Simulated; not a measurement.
# S8Rb2Bi4Tl2, r2SCAN: a self-consistent calculation at fixed positions

Program: an electronic-structure code (development build), plane waves with its own PAW datasets. The cell is a known structure type with other elements put in, then strained and with its atoms displaced. It was generated, and needn't be a real material.

## Input

Lengths are in Å, energies in eV and positions fractional. Keys for the starting density, mixing and convergence are left out.

```yaml
crystal:
  lattice:
    - [4.024849, -0.02089, -0.008262]
    - [2.048871, -7.007892, 0.006212]
    - [0.02955, 0.021203, -14.479779]
  atoms:
    - { symbol: S, position: [0.251452, 0.494492, 0.639248] }
    - { symbol: S, position: [0.747603, 0.510902, 0.137868] }
    - { symbol: Rb, position: [0.111475, 0.782686, 0.002283] }
    - { symbol: Rb, position: [0.889602, 0.220323, 0.500448] }
    - { symbol: S, position: [0.006923, 0.983658, 0.765934] }
    - { symbol: S, position: [0.996014, 0.007875, 0.268327] }
    - { symbol: S, position: [0.249626, 0.491533, 0.354207] }
    - { symbol: S, position: [0.743257, 0.508998, 0.857147] }
    - { symbol: Bi, position: [0.381843, 0.241443, 0.809408] }
    - { symbol: Bi, position: [0.614261, 0.757163, 0.316144] }
    - { symbol: Bi, position: [0.652903, 0.703578, 0.705384] }
    - { symbol: Bi, position: [0.355497, 0.285539, 0.20012] }
    - { symbol: S, position: [0.412088, 0.17684, 0.986485] }
    - { symbol: S, position: [0.575107, 0.831421, 0.487443] }
    - { symbol: Tl, position: [0.162966, 0.681946, 0.510821] }
    - { symbol: Tl, position: [0.858265, 0.310948, 0.009415] }
kpoints:
  mp_grid: { grid: [5, 3, 2], shift: [0.0, 0.0, 0.5] }
magnetization:
  spin_polarized: false
scf:
  occupations: { method: fermi_dirac, width: 0.083 }
  lower_state_search: "off"
hamiltonian:
  pseudopotentials: { kind: paw }
  xc: r2scan
basis:
  ecutwfc: 500
```

## Result

- Free energy: -86365.0409 eV per cell, -5397.8151 eV per atom (its zero depends on the PAW datasets)
- Energy extrapolated to zero smearing: -86364.9761 eV per cell
- Valence electrons: 152
- k-points at the start of the run: 15
- Spin: not polarised

Electrons near each atom are the smooth valence density's integral over a sphere (radii in Å: S 1.32, Rb 1.40, Bi 1.40, Tl 1.40). The spheres may overlap, only waves up to 11 Å⁻¹ are summed, and the values aren't ionic charges.

| Atom | Electrons |
|---|---|
| S 1 | 5.54 |
| S 2 | 5.48 |
| Rb 3 | 7.47 |
| Rb 4 | 7.47 |
| S 5 | 5.27 |
| S 6 | 5.28 |
| S 7 | 5.38 |
| S 8 | 5.40 |
| Bi 9 | 12.74 |
| Bi 10 | 12.75 |
| Bi 11 | 12.78 |
| Bi 12 | 12.75 |
| S 13 | 5.77 |
| S 14 | 5.72 |
| Tl 15 | 11.86 |
| Tl 16 | 11.90 |

Long-wave Fourier components of the smooth valence density, as its integral over the cell times exp(-iG·r), in electrons:

| h k l | d, Å | Re | Im |
|---|---|---|---|
| 0 0 1 | 14.480 | -0.07 | 0.39 |
| 0 0 2 | 7.240 | -6.71 | 4.65 |
| 0 1 0 | 6.997 | -16.8 | -0.11 |
| 0 1 -1 | 6.308 | 1.67 | -30.0 |
| 0 1 1 | 6.293 | -1.00 | -31.6 |
| 0 1 -2 | 5.039 | -1.39 | -7.81 |
| 0 1 2 | 5.024 | -3.28 | 7.54 |
| 0 0 3 | 4.827 | 0.19 | -2.02 |
| 0 1 -3 | 3.979 | -4.03 | 20.8 |
| 0 1 3 | 3.967 | 3.79 | 21.0 |
| 1 1 0 | 3.879 | -8.02 | -0.77 |
| 1 0 0 | 3.857 | -7.36 | -0.93 |
| 1 1 1 | 3.749 | -0.22 | -3.26 |
| 1 1 -1 | 3.744 | -1.13 | -3.11 |

This state isn't known to be the ground state.
